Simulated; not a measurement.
# Pb4O4H4I4, r2SCAN: a self-consistent calculation at fixed positions

Program: an electronic-structure code (development build), plane waves with its own PAW datasets. The cell is strained, with displaced atoms. It was generated, and needn't be a real material.

## Input

Lengths are in Å, energies in eV and positions fractional. Keys for the starting density, mixing and convergence are left out.

```yaml
crystal:
  lattice:
    - [7.706262, -0.012622, 0.041791]
    - [-0.006792, 4.122303, -0.040061]
    - [0.055934, -0.099634, 10.173584]
  atoms:
    - { symbol: Pb, position: [0.823715, 0.243629, 0.585107] }
    - { symbol: Pb, position: [0.686125, 0.741725, 0.076828] }
    - { symbol: Pb, position: [0.318275, 0.243731, 0.917276] }
    - { symbol: Pb, position: [0.178628, 0.746892, 0.423141] }
    - { symbol: O, position: [0.882113, 0.751509, 0.473601] }
    - { symbol: O, position: [0.62629, 0.254352, 0.970926] }
    - { symbol: O, position: [0.38429, 0.75399, 0.027783] }
    - { symbol: O, position: [0.118521, 0.245137, 0.528753] }
    - { symbol: H, position: [0.755706, 0.757998, 0.410237] }
    - { symbol: H, position: [0.738376, 0.253179, 0.910494] }
    - { symbol: H, position: [0.266733, 0.756319, 0.084029] }
    - { symbol: H, position: [0.240816, 0.238922, 0.593228] }
    - { symbol: I, position: [0.554388, 0.245981, 0.320725] }
    - { symbol: I, position: [0.955567, 0.740215, 0.81436] }
    - { symbol: I, position: [0.037686, 0.248589, 0.184642] }
    - { symbol: I, position: [0.45053, 0.763867, 0.678166] }
kpoints:
  mp_grid: { grid: [3, 5, 2], shift: [0.0, 0.5, 0.5] }
magnetization:
  spin_polarized: false
scf:
  occupations: { method: fermi_dirac }
  lower_state_search: "off"
hamiltonian:
  pseudopotentials: { kind: paw }
  xc: r2scan
basis:
  ecutwfc: 500
```

## Result

- Free energy: -80137.7057 eV per cell, -5008.6066 eV per atom (its zero depends on the PAW datasets)
- Energy extrapolated to zero smearing: -80137.7057 eV per cell
- Valence electrons: 152
- k-points at the start of the run: 15
- Spin: not polarised

Electrons near each atom are the smooth valence density's integral over a sphere (radii in Å: Pb 1.40, O 0.95, H 0.66, I 1.40). The spheres may overlap, only waves up to 11 Å⁻¹ are summed, and the values aren't ionic charges.

| Atom | Electrons |
|---|---|
| Pb 1 | 11.88 |
| Pb 2 | 11.87 |
| Pb 3 | 11.84 |
| Pb 4 | 11.88 |
| O 5 | 5.71 |
| O 6 | 5.78 |
| O 7 | 5.77 |
| O 8 | 5.73 |
| H 9 | 0.66 |
| H 10 | 0.86 |
| H 11 | 0.83 |
| H 12 | 0.69 |
| I 13 | 15.13 |
| I 14 | 15.15 |
| I 15 | 15.13 |
| I 16 | 15.13 |

Long-wave Fourier components of the smooth valence density, as the integral over the cell of the density times exp(-iG·r), in electrons:

| h k l | d, Å | Re | Im |
|---|---|---|---|
| 0 0 1 | 10.172 | -1.07 | 1.14 |
| 1 0 0 | 7.706 | 1.58 | 1.43 |
| 1 0 1 | 6.175 | -8.42 | 0.84 |
| 1 0 -1 | 6.110 | -11.7 | 1.03 |
| 0 0 2 | 5.086 | 8.17 | -0.46 |
| 1 0 2 | 4.266 | 10.2 | -1.43 |
| 1 0 -2 | 4.224 | -13.0 | 0.18 |
| 0 1 0 | 4.122 | 1.12 | -0.07 |
| 2 0 0 | 3.853 | 15.6 | 0.80 |
| 0 1 -1 | 3.846 | 20.2 | -0.73 |
| 0 1 1 | 3.794 | -22.7 | 0.29 |
| 1 -1 0 | 3.639 | -2.98 | -0.63 |
| 1 1 0 | 3.630 | -0.20 | -1.34 |
| 2 0 1 | 3.616 | -34.0 | 0.36 |

This state isn't known to be the ground state.
